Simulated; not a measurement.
# Mg2O6MnW, a composed functional: a self-consistent calculation at fixed positions

Program: an electronic-structure code (development build), plane waves with its own PAW datasets. The cell is a known structure type with other elements put in, then strained and with its atoms displaced. It was generated, and needn't be a real material.

## Input

Lengths are in Å, energies in eV and positions fractional. Keys for the starting density, mixing and convergence are left out.

```yaml
crystal:
  lattice:
    - [0.009128, 3.918782, 3.752957]
    - [3.907915, -0.031682, 3.793767]
    - [3.742447, 3.794124, 0.133786]
  atoms:
    - { symbol: Mg, position: [0.213384, 0.267174, 0.251188] }
    - { symbol: Mg, position: [0.743807, 0.758777, 0.782235] }
    - { symbol: O, position: [0.73938, 0.231272, 0.269166] }
    - { symbol: O, position: [0.240046, 0.787204, 0.222479] }
    - { symbol: O, position: [0.207106, 0.774448, 0.81218] }
    - { symbol: O, position: [0.70284, 0.237874, 0.783482] }
    - { symbol: O, position: [0.23417, 0.26753, 0.788065] }
    - { symbol: O, position: [0.758645, 0.767947, 0.211952] }
    - { symbol: Mn, position: [0.973923, 0.010975, 0.975211] }
    - { symbol: W, position: [0.499084, 0.524042, 0.490938] }
kpoints:
  mp_grid: { grid: [4, 4, 4], shift: [0.5, 0.5, 0.0] }
magnetization:
  spin_polarized: false
scf:
  occupations: { method: cold, width: 0.133 }
  lower_state_search: "off"
hamiltonian:
  pseudopotentials: { kind: paw }
  xc: { exchange: r2scan, correlation: pbe }
basis:
  ecutwfc: 500
```

## Result

- Free energy: -21563.9564 eV per cell, -2156.3956 eV per atom (its zero depends on the PAW datasets)
- Energy extrapolated to zero smearing: -21563.9646 eV per cell
- Valence electrons: 85
- k-points at the start of the run: 32
- Spin: not polarised

Electrons near each atom are the smooth valence density's integral over a sphere (radii in Å: Mg 1.40, O 0.95, Mn 1.40, W 1.40). The spheres may overlap, only waves up to 11 Å⁻¹ are summed, and the values aren't ionic charges.

| Atom | Electrons |
|---|---|
| Mg 1 | 8.51 |
| Mg 2 | 8.54 |
| O 3 | 5.75 |
| O 4 | 5.73 |
| O 5 | 5.96 |
| O 6 | 5.85 |
| O 7 | 5.80 |
| O 8 | 5.95 |
| Mn 9 | 17.45 |
| W 10 | 13.17 |

Long-wave Fourier components of the smooth valence density, as its integral over the cell times exp(-iG·r), in electrons:

| h k l | d, Å | Re | Im |
|---|---|---|---|
| 0 1 0 | 4.474 | 5.16 | 0.44 |
| 1 1 1 | 4.430 | -1.45 | 3.82 |
| 1 0 0 | 4.408 | 4.42 | 2.07 |
| 0 0 1 | 4.222 | 9.82 | 0.77 |
| 1 0 1 | 3.869 | 15.3 | 1.50 |
| 0 1 1 | 3.815 | 16.1 | 3.55 |
| 1 1 0 | 3.703 | 14.6 | 2.36 |
| 1 -1 0 | 2.775 | 21.1 | 3.62 |
| 1 2 1 | 2.722 | 20.9 | 1.16 |
| 2 1 1 | 2.710 | 20.0 | 3.41 |
| 1 1 2 | 2.662 | 19.5 | 3.24 |
| 0 1 -1 | 2.641 | 20.6 | 0.17 |
| 1 0 -1 | 2.596 | 20.7 | 0.93 |
| 2 0 1 | 2.354 | -0.86 | 3.27 |

This state isn't known to be the ground state.
